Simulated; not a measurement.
# Cu2Bi2Ba2, ωPBEh: a self-consistent calculation at fixed positions

Program: an electronic-structure code (development build), plane waves with its own PAW datasets. The cell is strained, with displaced atoms. It was generated, and needn't be a real material.

## Input

Lengths are in Å, energies in eV and positions fractional. Keys for the starting density, mixing and convergence are left out.

```yaml
crystal:
  lattice:
    - [4.6784, 0.016622, 0.016373]
    - [-2.324805, 4.063375, -0.013195]
    - [0.032698, -0.011548, 9.405563]
  atoms:
    - { symbol: Cu, position: [0.343864, 0.661216, 0.752706], spin: 1.0 }
    - { symbol: Cu, position: [0.661011, 0.317957, 0.259417], spin: 1.0 }
    - { symbol: Bi, position: [0.319811, 0.642642, 0.25726], spin: 0.0 }
    - { symbol: Bi, position: [0.667005, 0.336138, 0.756907], spin: 0.0 }
    - { symbol: Ba, position: [0.024853, 0.984232, 0.012097], spin: 0.0 }
    - { symbol: Ba, position: [0.986809, 0.960225, 0.493561], spin: 0.0 }
kpoints:
  mp_grid: { grid: [3, 3, 1], shift: [0, 0, 0] }
magnetization:
  spin_polarized: true
scf:
  occupations: { method: gaussian, width: 0.1166 }
hamiltonian:
  pseudopotentials: { kind: paw }
  xc: wpbeh
basis:
  ecutwfc: 420
```

## Result

The hybrid ran on the mesh above. Its free energy and density were then corrected to a 5×5×2 mesh, by adding the change that a PBE run showed between the two meshes.

- Free energy: -49928.7008 eV per cell, -8321.4501 eV per atom (its zero depends on the PAW datasets)
- Valence electrons: 88
- k-points at the start of the run: 5
- Spin: collinear, with every site's spin moment under 0.01 μB

Electrons near each atom are the smooth valence density's integral over a sphere (radii in Å: Cu 1.40, Bi 1.40, Ba 1.40). The spheres may overlap, only waves up to 11 Å⁻¹ are summed, and the values aren't ionic charges.

| Atom | Electrons |
|---|---|
| Cu 1 | 18.43 |
| Cu 2 | 18.45 |
| Bi 3 | 13.08 |
| Bi 4 | 13.04 |
| Ba 5 | 7.36 |
| Ba 6 | 7.35 |

Long-wave Fourier components of the smooth valence density, as the integral over the cell of the density times exp(-iG·r), in electrons:

| h k l | d, Å | Re | Im |
|---|---|---|---|
| 0 0 1 | 9.405 | -0.83 | -0.93 |
| 0 0 2 | 4.703 | -44.3 | 4.18 |
| 0 1 0 | 4.072 | -17.0 | 0.05 |
| 1 0 0 | 4.069 | -16.9 | -0.53 |
| 1 -1 0 | 4.044 | -15.1 | -0.69 |
| 1 0 1 | 3.741 | 9.55 | -3.08 |
| 0 1 -1 | 3.740 | 12.3 | 0.98 |
| 0 1 1 | 3.733 | -11.4 | -1.65 |
| 1 0 -1 | 3.728 | -9.04 | 0.31 |
| 1 -1 1 | 3.725 | -10.2 | 1.09 |
| 1 -1 -1 | 3.705 | 10.9 | -1.39 |
| 0 0 3 | 3.135 | 1.86 | -1.51 |
| 1 0 2 | 3.084 | 29.5 | -2.23 |
| 0 1 -2 | 3.082 | 28.9 | 4.72 |

This state isn't known to be the ground state.
